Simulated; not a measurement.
# K4P4Na2In2, r2SCAN: a self-consistent calculation at fixed positions

Program: an electronic-structure code (development build), plane waves with its own PAW datasets. The cell matches entry 8104515 of the Crystallography Open Database, at 1.007 times its volume per atom.

## Input

Lengths are in Å, energies in eV and positions fractional. Keys for the starting density, mixing and convergence are left out.

```yaml
crystal:
  lattice:
    - [0.0, 0.0, 6.641402]
    - [6.663049, 0.0, 0.0]
    - [3.331525, 7.463898, -3.320701]
  atoms:
    - { symbol: K, position: [0.82266, 0.41528, 0.64532] }
    - { symbol: K, position: [0.17734, 0.58472, 0.35468] }
    - { symbol: K, position: [0.67734, 0.0606, 0.35468] }
    - { symbol: K, position: [0.32266, 0.9394, 0.64532] }
    - { symbol: P, position: [0.59868, 0.6155, 0.19736] }
    - { symbol: P, position: [0.40132, 0.3845, 0.80264] }
    - { symbol: P, position: [0.90132, 0.81286, 0.80264] }
    - { symbol: P, position: [0.09868, 0.18714, 0.19736] }
    - { symbol: Na, position: [0.25, 0.0, 0.0] }
    - { symbol: Na, position: [0.75, 0.0, 0.0] }
    - { symbol: In, position: [0.75, 0.5, 0.0] }
    - { symbol: In, position: [0.25, 0.5, 0.0] }
kpoints:
  mp_grid: { grid: [3, 3, 3], shift: [0.0, 0.0, 0.5] }
magnetization:
  spin_polarized: false
scf:
  occupations: { method: fermi_dirac }
  lower_state_search: "off"
hamiltonian:
  pseudopotentials: { kind: paw }
  xc: r2scan
basis:
  ecutwfc: 500
```

## Result

- Free energy: -23414.4829 eV per cell, -1951.2069 eV per atom (its zero depends on the PAW datasets)
- Energy extrapolated to zero smearing: -23414.4828 eV per cell
- Valence electrons: 100
- k-points at the start of the run: 8
- Spin: not polarised

Electrons near each atom are the smooth valence density's integral over a sphere (radii in Å: K 1.40, P 1.39, Na 1.40, In 1.40). The spheres may overlap, only waves up to 11 Å⁻¹ are summed, and the values aren't ionic charges.

| Atom | Electrons |
|---|---|
| K 1 | 7.83 |
| K 2 | 7.83 |
| K 3 | 7.83 |
| K 4 | 7.83 |
| P 5 | 4.43 |
| P 6 | 4.43 |
| P 7 | 4.43 |
| P 8 | 4.43 |
| Na 9 | 8.34 |
| Na 10 | 8.34 |
| In 11 | 11.50 |
| In 12 | 11.50 |

Long-wave Fourier components of the smooth valence density, as its integral over the cell times exp(-iG·r), in electrons:

| h k l | d, Å | Re | Im |
|---|---|---|---|
| 0 0 1 | 7.464 | 26.6 | 0.00 |
| 0 1 0 | 6.085 | -7.93 | 0.00 |
| 0 1 1 | 6.085 | -7.93 | 0.00 |
| 0 1 2 | 3.987 | -4.54 | 0.00 |
| 0 1 -1 | 3.987 | -4.54 | 0.00 |
| 1 -1 0 | 3.979 | -8.44 | 0.00 |
| 1 1 1 | 3.979 | 8.44 | 0.00 |
| 1 1 -1 | 3.979 | -8.44 | 0.00 |
| 1 -1 -2 | 3.979 | 8.44 | 0.00 |
| 0 0 2 | 3.732 | 17.4 | 0.00 |
| 0 2 1 | 3.332 | 0.44 | 0.00 |
| 2 0 -1 | 3.321 | 0.97 | 0.00 |
| 0 2 0 | 3.042 | 38.8 | 0.00 |
| 0 2 2 | 3.042 | 38.8 | 0.00 |

This state isn't known to be the ground state.
